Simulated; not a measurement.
# LaHf, PBEsol: a self-consistent calculation at fixed positions

Program: an electronic-structure code (development build), plane waves with its own PAW datasets. The cell is a known structure type with other elements put in, then strained and with its atoms displaced. It was generated, and needn't be a real material.

## Input

Lengths are in Å, energies in eV and positions fractional. Keys for the starting density, mixing and convergence are left out.

```yaml
crystal:
  lattice:
    - [-0.128171, 3.063273, 2.973679]
    - [2.942877, -0.012088, 2.857597]
    - [3.042303, 3.046617, -0.111515]
  atoms:
    - { symbol: La, position: [0.008402, 0.981147, 0.028796] }
    - { symbol: Hf, position: [0.544353, 0.447708, 0.543958] }
kpoints:
  mp_grid: { grid: [5, 5, 5], shift: [0.5, 0.0, 0.0] }
magnetization:
  spin_polarized: false
scf:
  occupations: { method: fermi_dirac }
  lower_state_search: "off"
hamiltonian:
  pseudopotentials: { kind: paw }
  xc: pbesol
basis:
  ecutwfc: 420
```

## Result

- Free energy: -21757.1083 eV per cell, -10878.5541 eV per atom (its zero depends on the PAW datasets)
- Energy extrapolated to zero smearing: -21757.0508 eV per cell
- Valence electrons: 37
- k-points at the start of the run: 63
- Spin: not polarised

Electrons near each atom are the smooth valence density's integral over a sphere (radii in Å: La 1.40, Hf 1.40). The spheres may overlap, only waves up to 11 Å⁻¹ are summed, and the values aren't ionic charges.

| Atom | Electrons |
|---|---|
| La 1 | 8.54 |
| Hf 2 | 24.07 |

Long-wave Fourier components of the smooth valence density, as its integral over the cell times exp(-iG·r), in electrons:

| h k l | d, Å | Re | Im |
|---|---|---|---|
| 1 0 0 | 3.597 | -13.3 | 5.03 |
| 0 0 1 | 3.572 | -13.3 | 4.30 |
| 0 1 0 | 3.416 | -12.9 | -5.47 |
| 1 1 1 | 3.398 | -13.4 | 3.64 |
| 1 0 1 | 3.061 | 18.9 | -10.2 |
| 0 1 1 | 3.050 | 21.5 | 0.67 |
| 1 1 0 | 2.965 | 21.0 | 1.10 |
| 1 0 -1 | 2.211 | 15.5 | 0.22 |
| 1 -1 0 | 2.171 | 12.8 | -7.90 |
| 1 1 2 | 2.151 | 13.3 | -6.88 |
| 2 1 1 | 2.131 | 13.1 | -6.59 |
| 0 1 -1 | 2.129 | 12.4 | 7.92 |
| 1 2 1 | 2.050 | 14.0 | 1.28 |
| 1 -1 -1 | 1.880 | -9.60 | 3.69 |

This state isn't known to be the ground state.
